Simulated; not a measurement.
# Si2Ag2Cu, PBE: a self-consistent calculation at fixed positions

Program: an electronic-structure code (development build), plane waves with its own PAW datasets. The cell is a known structure type with other elements put in, at an estimated volume. It was generated, and needn't be a real material.

## Input

Lengths are in Å, energies in eV and positions fractional. Keys for the starting density, mixing and convergence are left out.

```yaml
crystal:
  lattice:
    - [0.0, 3.996167, 0.0]
    - [3.996167, 0.0, 0.0]
    - [1.998084, 1.998084, -5.071109]
  atoms:
    - { symbol: Si, position: [0.378, 0.378, 0.244] }
    - { symbol: Si, position: [0.622, 0.622, 0.756] }
    - { symbol: Ag, position: [0.75, 0.25, 0.5] }
    - { symbol: Ag, position: [0.25, 0.75, 0.5] }
    - { symbol: Cu, position: [0.0, 0.0, 0.0] }
kpoints:
  mp_grid: { grid: [5, 5, 4], shift: [0.0, 0.0, 0.5] }
magnetization:
  spin_polarized: false
scf:
  occupations: { method: fermi_dirac }
  lower_state_search: "off"
hamiltonian:
  pseudopotentials: { kind: paw }
  xc: pbe
basis:
  ecutwfc: 420
```

## Result

- Free energy: -23074.5133 eV per cell, -4614.9027 eV per atom (its zero depends on the PAW datasets)
- Energy extrapolated to zero smearing: -23074.4779 eV per cell
- Valence electrons: 65
- k-points at the start of the run: 30
- Spin: not polarised

Electrons near each atom are the smooth valence density's integral over a sphere (radii in Å: Si 1.40, Ag 1.40, Cu 1.40). The spheres may overlap, only waves up to 11 Å⁻¹ are summed, and the values aren't ionic charges.

| Atom | Electrons |
|---|---|
| Si 1 | 3.68 |
| Si 2 | 3.68 |
| Ag 3 | 18.56 |
| Ag 4 | 18.56 |
| Cu 5 | 18.02 |

Long-wave Fourier components of the smooth valence density, as its integral over the cell times exp(-iG·r), in electrons:

| h k l | d, Å | Re | Im |
|---|---|---|---|
| 0 0 1 | 5.071 | -15.1 | 0.00 |
| 0 1 0 | 3.718 | 13.3 | 0.00 |
| 0 1 1 | 3.718 | 13.3 | 0.00 |
| 1 0 0 | 3.718 | 13.3 | 0.00 |
| 1 0 1 | 3.718 | 13.3 | 0.00 |
| 1 -1 0 | 2.826 | -8.14 | 0.00 |
| 1 1 1 | 2.826 | -8.13 | 0.00 |
| 0 1 -1 | 2.581 | 14.3 | 0.00 |
| 1 0 -1 | 2.581 | 14.3 | 0.00 |
| 0 1 2 | 2.581 | 14.3 | 0.00 |
| 1 0 2 | 2.581 | 14.3 | 0.00 |
| 0 0 2 | 2.536 | 34.2 | 0.00 |
| 1 -1 1 | 2.468 | 34.4 | 0.00 |
| 1 1 0 | 2.468 | 34.4 | 0.00 |

This state isn't known to be the ground state.
